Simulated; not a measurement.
# AlS8Mo4, BLYP: a self-consistent calculation at fixed positions

Program: an electronic-structure code (development build), plane waves with its own PAW datasets. The cell is strained, with displaced atoms. It was generated, and needn't be a real material.

## Input

Lengths are in Å, energies in eV and positions fractional. Keys for the starting density, mixing and convergence are left out.

```yaml
crystal:
  lattice:
    - [0.000847, 4.912951, 5.131475]
    - [4.845693, 0.118663, 5.01366]
    - [4.848327, 4.797769, 0.116029]
  atoms:
    - { symbol: Al, position: [0.95333, 0.088072, 0.00023] }
    - { symbol: S, position: [0.631474, 0.650368, 0.630825] }
    - { symbol: S, position: [0.08523, 0.659642, 0.636935] }
    - { symbol: S, position: [0.607749, 0.632432, 0.082537] }
    - { symbol: S, position: [0.681014, 0.078625, 0.615722] }
    - { symbol: S, position: [0.136178, 0.128325, 0.133851] }
    - { symbol: S, position: [0.606827, 0.157639, 0.148802] }
    - { symbol: S, position: [0.135574, 0.107961, 0.600631] }
    - { symbol: S, position: [0.10063, 0.617683, 0.091765] }
    - { symbol: Mo, position: [0.380555, 0.427542, 0.411814] }
    - { symbol: Mo, position: [0.802752, 0.377975, 0.370969] }
    - { symbol: Mo, position: [0.409499, 0.395283, 0.845717] }
    - { symbol: Mo, position: [0.343868, 0.807202, 0.46119] }
kpoints:
  mp_grid: { grid: [3, 3, 3], shift: [0.0, 0.5, 0.0] }
magnetization:
  spin_polarized: false
scf:
  occupations: { method: gaussian, width: 0.0425 }
  lower_state_search: "off"
hamiltonian:
  pseudopotentials: { kind: paw }
  xc: blyp
basis:
  ecutwfc: 420
```

## Result

- Free energy: -27675.0307 eV per cell, -2128.8485 eV per atom (its zero depends on the PAW datasets)
- Energy extrapolated to zero smearing: -27675.0269 eV per cell
- Valence electrons: 107
- k-points at the start of the run: 14
- Spin: not polarised

Electrons near each atom are the smooth valence density's integral over a sphere (radii in Å: Al 1.40, S 1.32, Mo 1.40). The spheres may overlap, only waves up to 11 Å⁻¹ are summed, and the values aren't ionic charges.

| Atom | Electrons |
|---|---|
| Al 1 | 2.72 |
| S 2 | 5.46 |
| S 3 | 5.82 |
| S 4 | 5.51 |
| S 5 | 5.55 |
| S 6 | 5.62 |
| S 7 | 5.65 |
| S 8 | 5.61 |
| S 9 | 5.41 |
| Mo 10 | 12.89 |
| Mo 11 | 12.92 |
| Mo 12 | 12.80 |
| Mo 13 | 13.25 |

Long-wave Fourier components of the smooth valence density, as its integral over the cell times exp(-iG·r), in electrons:

| h k l | d, Å | Re | Im |
|---|---|---|---|
| 1 1 1 | 5.727 | -23.0 | 8.46 |
| 1 0 0 | 5.726 | -17.8 | -10.9 |
| 0 0 1 | 5.551 | -20.2 | -6.91 |
| 0 1 0 | 5.546 | -20.5 | -8.22 |
| 1 1 0 | 5.010 | 19.2 | 1.41 |
| 0 1 1 | 4.847 | -2.21 | -2.40 |
| 1 0 1 | 4.792 | 9.57 | 0.68 |
| 2 1 1 | 3.549 | 4.33 | 1.30 |
| 1 0 -1 | 3.484 | -0.18 | 5.56 |
| 1 2 1 | 3.483 | 4.07 | 2.51 |
| 1 1 2 | 3.409 | 1.63 | 5.23 |
| 1 -1 0 | 3.406 | 2.22 | -0.31 |
| 0 1 -1 | 3.383 | 5.06 | -6.14 |
| 2 1 0 | 3.040 | 2.63 | -12.4 |

This state isn't known to be the ground state.
